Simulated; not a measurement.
# Er4Co2Ca4, r2SCAN: a self-consistent calculation at fixed positions

Program: an electronic-structure code (development build), plane waves with its own PAW datasets. The cell is a known structure type with other elements put in, then strained and with its atoms displaced. It was generated, and needn't be a real material.

## Input

Lengths are in Å, energies in eV and positions fractional. Keys for the starting density, mixing and convergence are left out.

```yaml
crystal:
  lattice:
    - [-0.014241, 4.511999, 0.02283]
    - [5.489455, -2.2738, -0.110144]
    - [-0.270801, 2.209261, -9.340361]
  atoms:
    - { symbol: Er, position: [0.999827, 0.680659, 0.668706] }
    - { symbol: Er, position: [0.994151, 0.302392, 0.322738] }
    - { symbol: Co, position: [0.274116, 0.907921, 0.370153] }
    - { symbol: Co, position: [0.72505, 0.074656, 0.630972] }
    - { symbol: Ca, position: [0.520562, 0.858053, 0.874099] }
    - { symbol: Ca, position: [0.487207, 0.119226, 0.121568] }
    - { symbol: Ca, position: [0.333131, 0.262009, 0.568774] }
    - { symbol: Ca, position: [0.64235, 0.734424, 0.43013] }
    - { symbol: Er, position: [0.207864, 0.268583, 0.904247] }
    - { symbol: Er, position: [0.838097, 0.725187, 0.100267] }
kpoints:
  mp_grid: { grid: [5, 4, 2], shift: [0.5, 0.0, 0.5] }
magnetization:
  spin_polarized: true
scf:
  occupations: { method: fermi_dirac }
hamiltonian:
  pseudopotentials: { kind: paw }
  xc: r2scan
basis:
  ecutwfc: 500
```

## Result

- Free energy: -65941.0942 eV per cell, -6594.1094 eV per atom (its zero depends on the PAW datasets)
- Energy extrapolated to zero smearing: -65940.8904 eV per cell
- Valence electrons: 162
- k-points at the start of the run: 20
- Spin: collinear
- Total spin moment of the cell: about 5.8 μB

Electrons near each atom are the smooth valence density's integral over a sphere (radii in Å: Er 1.40, Co 1.39, Ca 1.40). The spheres may overlap, only waves up to 11 Å⁻¹ are summed, and the values aren't ionic charges. The spin moments are the program's own, from other spheres that don't overlap.

| Atom | Electrons | Spin moment, μB |
|---|---|---|
| Er 1 | 19.89 | 2.82 |
| Er 2 | 19.88 | 2.81 |
| Co 3 | 16.58 | 1.08 |
| Co 4 | 16.57 | 1.06 |
| Ca 5 | 8.83 | -0.10 |
| Ca 6 | 8.85 | -0.12 |
| Ca 7 | 8.85 | -0.07 |
| Ca 8 | 8.89 | -0.07 |
| Er 9 | 19.88 | -3.12 |
| Er 10 | 19.89 | 2.78 |

Long-wave Fourier components of the smooth valence density, as its integral over the cell times exp(-iG·r), in electrons:

| h k l | d, Å | Re | Im |
|---|---|---|---|
| 0 0 1 | 9.355 | -11.4 | -0.80 |
| 0 1 0 | 5.483 | 17.3 | 1.39 |
| 0 1 -1 | 4.752 | -7.52 | -0.73 |
| 0 1 1 | 4.709 | -6.29 | -2.07 |
| 0 0 2 | 4.677 | -0.53 | -1.35 |
| 1 -1 0 | 4.086 | 1.19 | -1.74 |
| 1 -1 1 | 4.077 | 21.3 | -1.86 |
| 1 0 0 | 4.075 | 21.2 | -1.58 |
| 1 0 1 | 4.052 | -3.30 | -4.18 |
| 0 1 -2 | 3.576 | -18.1 | -0.28 |
| 0 1 2 | 3.541 | 24.2 | 1.23 |
| 1 0 -1 | 3.483 | -4.81 | 1.52 |
| 1 -1 -1 | 3.482 | 27.3 | -5.74 |
| 1 -1 2 | 3.465 | -8.52 | 0.38 |

A later search on this cell and these settings reached a state 3.0 meV per atom lower, so the state above isn't the ground state. An open f shell has many self-consistent states, and a run often ends in a higher one.
